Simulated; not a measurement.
# Cd6Mo2N8, r2SCAN: a self-consistent calculation at fixed positions

Program: an electronic-structure code (development build), plane waves with its own PAW datasets. The cell is a known structure type with other elements put in, then strained and with its atoms displaced. It was generated, and needn't be a real material.

## Input

Lengths are in Å, energies in eV and positions fractional. Keys for the starting density, mixing and convergence are left out.

```yaml
crystal:
  lattice:
    - [7.36748, -0.154616, -0.048842]
    - [-0.133935, 6.231136, -0.196911]
    - [-0.039613, -0.184363, 5.698141]
  atoms:
    - { symbol: Cd, position: [0.246597, 0.843428, 0.662044] }
    - { symbol: Cd, position: [0.239437, 0.15347, 0.184372] }
    - { symbol: Cd, position: [0.746582, 0.850036, 0.674363] }
    - { symbol: Cd, position: [0.787522, 0.137977, 0.129219] }
    - { symbol: Cd, position: [0.99596, 0.281182, 0.690852] }
    - { symbol: Cd, position: [0.492026, 0.702246, 0.194492] }
    - { symbol: Mo, position: [0.98895, 0.668609, 0.15298] }
    - { symbol: Mo, position: [0.517657, 0.329991, 0.646673] }
    - { symbol: "N", position: [0.726557, 0.827827, 0.065226] }
    - { symbol: "N", position: [0.746754, 0.161539, 0.533451] }
    - { symbol: "N", position: [0.241371, 0.874112, 0.063168] }
    - { symbol: "N", position: [0.281582, 0.15467, 0.521522] }
    - { symbol: "N", position: [0.022124, 0.296275, 0.058543] }
    - { symbol: "N", position: [0.495316, 0.712093, 0.589413] }
    - { symbol: "N", position: [0.990272, 0.681404, 0.598668] }
    - { symbol: "N", position: [0.457021, 0.353351, 0.102583] }
kpoints:
  mp_grid: { grid: [3, 3, 3], shift: [0.5, 0.5, 0.5] }
magnetization:
  spin_polarized: false
scf:
  occupations: { method: fermi_dirac }
  lower_state_search: "off"
hamiltonian:
  pseudopotentials: { kind: paw }
  xc: r2scan
basis:
  ecutwfc: 500
```

## Result

- Free energy: -62605.2583 eV per cell, -3912.8286 eV per atom (its zero depends on the PAW datasets)
- Energy extrapolated to zero smearing: -62605.1932 eV per cell
- Valence electrons: 188
- k-points at the start of the run: 14
- Spin: not polarised

Electrons near each atom are the smooth valence density's integral over a sphere (radii in Å: Cd 1.40, Mo 1.40, N 1.02). The spheres may overlap, only waves up to 11 Å⁻¹ are summed, and the values aren't ionic charges.

| Atom | Electrons |
|---|---|
| Cd 1 | 19.04 |
| Cd 2 | 19.76 |
| Cd 3 | 19.09 |
| Cd 4 | 19.11 |
| Cd 5 | 18.84 |
| Cd 6 | 18.95 |
| Mo 7 | 12.01 |
| Mo 8 | 12.15 |
| N 9 | 4.84 |
| N 10 | 4.78 |
| N 11 | 4.84 |
| N 12 | 4.83 |
| N 13 | 4.86 |
| N 14 | 4.75 |
| N 15 | 4.60 |
| N 16 | 4.57 |

Long-wave Fourier components of the smooth valence density, as its integral over the cell times exp(-iG·r), in electrons:

| h k l | d, Å | Re | Im |
|---|---|---|---|
| 1 0 0 | 7.362 | 4.16 | -0.45 |
| 0 1 0 | 6.217 | 25.3 | 0.80 |
| 0 0 1 | 5.689 | 0.85 | 0.01 |
| 1 -1 0 | 4.854 | 6.09 | 19.1 |
| 1 1 0 | 4.652 | 3.06 | -17.9 |
| 1 0 -1 | 4.536 | 11.7 | -8.48 |
| 1 0 1 | 4.468 | -1.91 | 14.7 |
| 0 1 -1 | 4.338 | 5.38 | -6.56 |
| 0 1 1 | 4.069 | -4.33 | -4.47 |
| 1 -1 1 | 3.768 | 2.51 | -1.13 |
| 1 1 -1 | 3.708 | 3.67 | -1.65 |
| 2 0 0 | 3.681 | -11.0 | 6.57 |
| 1 -1 -1 | 3.622 | 1.11 | 15.9 |
| 1 1 1 | 3.503 | -3.00 | 1.16 |

This state isn't known to be the ground state.
